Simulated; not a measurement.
# C2K2, PBE: a self-consistent calculation at fixed positions

Program: an electronic-structure code (development build), plane waves with its own PAW datasets. The cell matches entry 1537188 of the Crystallography Open Database, at 1.030 times its volume per atom.

## Input

Lengths are in Å, energies in eV and positions fractional. Keys for the starting density, mixing and convergence are left out.

```yaml
crystal:
  lattice:
    - [3.771891, 2.287372, 0.0]
    - [3.771891, -2.287372, 0.0]
    - [1.068591, -2.287372, -7.656888]
  atoms:
    - { symbol: C, position: [0.25, 0.5, 0.75] }
    - { symbol: C, position: [0.75, 0.5, 0.25] }
    - { symbol: K, position: [0.0, 0.0, 0.0] }
    - { symbol: K, position: [0.5, 0.0, 0.5] }
kpoints:
  mp_grid: { grid: [5, 5, 3], shift: [0.0, 0.5, 0.0] }
magnetization:
  spin_polarized: false
scf:
  occupations: { method: fermi_dirac }
  lower_state_search: "off"
hamiltonian:
  pseudopotentials: { kind: paw }
  xc: pbe
basis:
  ecutwfc: 420
```

## Result

- Free energy: -3566.0715 eV per cell, -891.5179 eV per atom (its zero depends on the PAW datasets)
- Energy extrapolated to zero smearing: -3565.8809 eV per cell
- Valence electrons: 26
- k-points at the start of the run: 38
- Spin: not polarised

Electrons near each atom are the smooth valence density's integral over a sphere (radii in Å: C 1.06, K 1.40). The spheres may overlap, only waves up to 11 Å⁻¹ are summed, and the values aren't ionic charges.

| Atom | Electrons |
|---|---|
| C 1 | 3.04 |
| C 2 | 3.04 |
| K 3 | 7.82 |
| K 4 | 7.82 |

Long-wave Fourier components of the smooth valence density, as its integral over the cell times exp(-iG·r), in electrons:

| h k l | d, Å | Re | Im |
|---|---|---|---|
| 0 0 2 | 3.828 | 6.45 | 0.00 |
| 0 1 0 | 3.717 | 6.37 | 0.00 |
| 1 0 -1 | 3.717 | 6.37 | 0.00 |
| 1 1 1 | 3.557 | 6.25 | 0.00 |
| 0 1 2 | 3.214 | 15.5 | 0.00 |
| 1 0 1 | 3.214 | 15.5 | 0.00 |
| 1 1 -1 | 3.188 | 15.4 | 0.00 |
| 0 1 -2 | 2.329 | 10.5 | 0.00 |
| 1 0 -3 | 2.329 | 10.5 | 0.00 |
| 1 -1 -1 | 2.287 | 10.2 | 0.00 |
| 1 1 3 | 2.258 | 10.0 | 0.00 |
| 1 2 1 | 2.203 | 9.63 | 0.00 |
| 2 1 0 | 2.203 | 9.63 | 0.00 |
| 1 1 -3 | 1.984 | 3.84 | 0.00 |

This state isn't known to be the ground state.
